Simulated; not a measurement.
# F6Cr2K2, r2SCAN: a self-consistent calculation at fixed positions

Program: an electronic-structure code (development build), plane waves with its own PAW datasets. The cell is strained, with displaced atoms. It was generated, and needn't be a real material.

## Input

Lengths are in Å, energies in eV and positions fractional. Keys for the starting density, mixing and convergence are left out.

```yaml
crystal:
  lattice:
    - [-3.01276, 3.004877, 4.008671]
    - [3.060181, -3.022007, 4.057374]
    - [2.95319, 2.962437, -4.021596]
  atoms:
    - { symbol: F, position: [0.751219, 0.24765, 0.493987] }
    - { symbol: F, position: [0.2667, 0.768619, 0.525114] }
    - { symbol: Cr, position: [0.51624, 0.000938, 0.515189] }
    - { symbol: Cr, position: [0.014411, 0.500871, 0.503092] }
    - { symbol: K, position: [0.228911, 0.265437, 0.994287] }
    - { symbol: K, position: [0.755835, 0.743086, 0.007252] }
    - { symbol: F, position: [0.724073, 0.229807, 0.954129] }
    - { symbol: F, position: [0.222235, 0.285069, 0.495051] }
    - { symbol: F, position: [0.263567, 0.759099, 0.03164] }
    - { symbol: F, position: [0.757931, 0.724539, 0.487132] }
kpoints:
  mp_grid: { grid: [4, 4, 4], shift: [0.0, 0.0, 0.5] }
magnetization:
  spin_polarized: false
scf:
  occupations: { method: cold, width: 0.1876 }
  lower_state_search: "off"
hamiltonian:
  pseudopotentials: { kind: paw }
  xc: r2scan
basis:
  ecutwfc: 500
```

## Result

- Free energy: -14713.7520 eV per cell, -1471.3752 eV per atom (its zero depends on the PAW datasets)
- Energy extrapolated to zero smearing: -14713.7449 eV per cell
- Valence electrons: 88
- k-points at the start of the run: 32
- Spin: not polarised

Electrons near each atom are the smooth valence density's integral over a sphere (radii in Å: F 0.96, Cr 1.40, K 1.40). The spheres may overlap, only waves up to 11 Å⁻¹ are summed, and the values aren't ionic charges.

| Atom | Electrons |
|---|---|
| F 1 | 6.75 |
| F 2 | 6.76 |
| Cr 3 | 13.65 |
| Cr 4 | 13.68 |
| K 5 | 7.82 |
| K 6 | 7.81 |
| F 7 | 6.77 |
| F 8 | 6.78 |
| F 9 | 6.73 |
| F 10 | 6.73 |

Long-wave Fourier components of the smooth valence density, as its integral over the cell times exp(-iG·r), in electrons:

| h k l | d, Å | Re | Im |
|---|---|---|---|
| 0 1 0 | 4.848 | -1.37 | 0.14 |
| 0 1 -1 | 4.806 | -0.89 | -1.00 |
| 1 0 -1 | 4.793 | -0.23 | 0.69 |
| 1 0 0 | 4.787 | 0.39 | 0.26 |
| 1 -1 0 | 4.278 | -22.6 | 4.11 |
| 0 0 1 | 4.194 | -22.0 | 1.79 |
| 1 1 -1 | 4.033 | 21.6 | -0.65 |
| 1 -1 -1 | 3.006 | 18.4 | 0.82 |
| 1 -1 1 | 2.983 | 18.1 | -4.90 |
| 0 2 -1 | 2.951 | -18.1 | -2.32 |
| 2 0 -1 | 2.918 | -17.4 | 1.32 |
| 1 1 0 | 2.914 | -17.6 | 0.95 |
| 1 1 -2 | 2.899 | -17.6 | 0.30 |
| 1 -2 0 | 2.575 | -8.05 | -0.71 |

This state isn't known to be the ground state.
